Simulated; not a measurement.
# RbNbO3, LDA: a self-consistent calculation at fixed positions

Program: an electronic-structure code (development build), plane waves with its own PAW datasets. The cell is strained, with displaced atoms. It was generated, and needn't be a real material.

## Input

Lengths are in Å, energies in eV and positions fractional. Keys for the starting density, mixing and convergence are left out.

```yaml
crystal:
  lattice:
    - [-4.036371, 0.029311, 0.010128]
    - [0.013939, -2.953012, 2.994334]
    - [-0.028817, 2.912839, 2.954446]
  atoms:
    - { symbol: Rb, position: [0.000534, 0.997181, 0.995239] }
    - { symbol: Nb, position: [0.496729, 0.515972, 0.5275] }
    - { symbol: O, position: [0.006279, 0.454005, 0.456822] }
    - { symbol: O, position: [0.509509, 0.954118, 0.481017] }
    - { symbol: O, position: [0.494348, 0.474308, 0.969585] }
kpoints:
  mp_grid: { grid: [5, 4, 4], shift: [0.5, 0.0, 0.5] }
magnetization:
  spin_polarized: false
scf:
  occupations: { method: fermi_dirac }
  lower_state_search: "off"
hamiltonian:
  pseudopotentials: { kind: paw }
  xc: lda
basis:
  ecutwfc: 420
```

## Result

- Free energy: -9284.2423 eV per cell, -1856.8485 eV per atom (its zero depends on the PAW datasets)
- Energy extrapolated to zero smearing: -9284.2423 eV per cell
- Valence electrons: 40
- k-points at the start of the run: 40
- Spin: not polarised

Electrons near each atom are the smooth valence density's integral over a sphere (radii in Å: Rb 1.40, Nb 1.40, O 0.95). The spheres may overlap, only waves up to 11 Å⁻¹ are summed, and the values aren't ionic charges.

| Atom | Electrons |
|---|---|
| Rb 1 | 7.54 |
| Nb 2 | 11.99 |
| O 3 | 5.66 |
| O 4 | 5.69 |
| O 5 | 5.70 |

Long-wave Fourier components of the smooth valence density, as the integral over the cell of the density times exp(-iG·r), in electrons:

| h k l | d, Å | Re | Im |
|---|---|---|---|
| 0 1 0 | 4.205 | -8.05 | 0.18 |
| 0 0 1 | 4.148 | -7.86 | 0.68 |
| 1 0 0 | 4.036 | -7.96 | -0.28 |
| 0 1 1 | 2.974 | 5.95 | -2.60 |
| 0 1 -1 | 2.933 | 6.12 | -0.12 |
| 1 -1 0 | 2.922 | 6.45 | 3.13 |
| 1 0 1 | 2.913 | 6.13 | -2.65 |
| 1 1 0 | 2.902 | 6.11 | -1.72 |
| 1 0 -1 | 2.873 | 5.94 | 2.38 |
| 1 1 1 | 2.400 | 8.22 | 6.02 |
| 1 -1 1 | 2.389 | 8.91 | -0.54 |
| 1 -1 -1 | 2.388 | 7.98 | -6.63 |
| 1 1 -1 | 2.356 | 8.86 | -0.16 |
| 0 2 0 | 2.103 | 14.6 | 3.85 |

This state isn't known to be the ground state.
